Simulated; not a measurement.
# CRh2B2Er, PBE: a self-consistent calculation at fixed positions

Program: an electronic-structure code (development build), plane waves with its own PAW datasets. The cell is a slab in vacuum. It was generated, and needn't be a real material.

## Input

Lengths are in Å, energies in eV and positions fractional. Keys for the starting density, mixing and convergence are left out.

```yaml
crystal:
  lattice:
    - [3.775732, 0.0, 0.0]
    - [1.730926, -5.398991, 0.0]
    - [0.0, 0.0, 11.872412]
  atoms:
    - { symbol: C, position: [0.908172, 0.179136, 0.247745] }
    - { symbol: Rh, position: [0.749084, 0.512402, 0.02899] }
    - { symbol: Rh, position: [0.193799, 0.585452, 0.174206] }
    - { symbol: B, position: [0.071282, 0.91669, 0.2804] }
    - { symbol: B, position: [0.788549, 0.425327, 0.197301] }
    - { symbol: Er, position: [0.489636, 0.093879, 0.073688] }
kpoints:
  mp_grid: { grid: [5, 4, 1], shift: [0.0, 0.0, 0.0] }
magnetization:
  spin_polarized: false
scf:
  occupations: { method: fermi_dirac }
  lower_state_search: "off"
hamiltonian:
  pseudopotentials: { kind: paw }
  xc: pbe
basis:
  ecutwfc: 420
```

## Result

- Free energy: -25450.7934 eV per cell, -4241.7989 eV per atom (its zero depends on the PAW datasets)
- Energy extrapolated to zero smearing: -25450.4405 eV per cell
- Valence electrons: 66
- k-points at the start of the run: 11
- Spin: not polarised

Electrons near each atom are the smooth valence density's integral over a sphere (radii in Å: C 1.06, Rh 1.40, B 1.15, Er 1.40). The spheres may overlap, only waves up to 11 Å⁻¹ are summed, and the values aren't ionic charges.

| Atom | Electrons |
|---|---|
| C 1 | 4.05 |
| Rh 2 | 16.30 |
| Rh 3 | 16.46 |
| B 4 | 2.85 |
| B 5 | 3.54 |
| Er 6 | 19.93 |

Long-wave Fourier components of the smooth valence density, as its integral over the cell times exp(-iG·r), in electrons:

| h k l | d, Å | Re | Im |
|---|---|---|---|
| 0 0 1 | 11.872 | 43.0 | -36.5 |
| 0 0 2 | 5.936 | 9.19 | -33.7 |
| 0 1 0 | 5.399 | -10.2 | -4.89 |
| 0 1 1 | 4.915 | -7.71 | -0.11 |
| 0 1 -1 | 4.915 | -6.15 | -10.4 |
| 0 1 2 | 3.994 | -1.47 | -2.09 |
| 0 1 -2 | 3.994 | 3.94 | -10.1 |
| 0 0 3 | 3.958 | 0.58 | -16.2 |
| 1 0 0 | 3.595 | -7.61 | 2.20 |
| 1 1 0 | 3.531 | -8.06 | 4.86 |
| 1 0 1 | 3.441 | -18.1 | 5.69 |
| 1 0 -1 | 3.441 | -6.44 | 6.92 |
| 1 1 1 | 3.385 | -3.15 | 0.41 |
| 1 1 -1 | 3.385 | -20.8 | 0.04 |

This state isn't known to be the ground state.
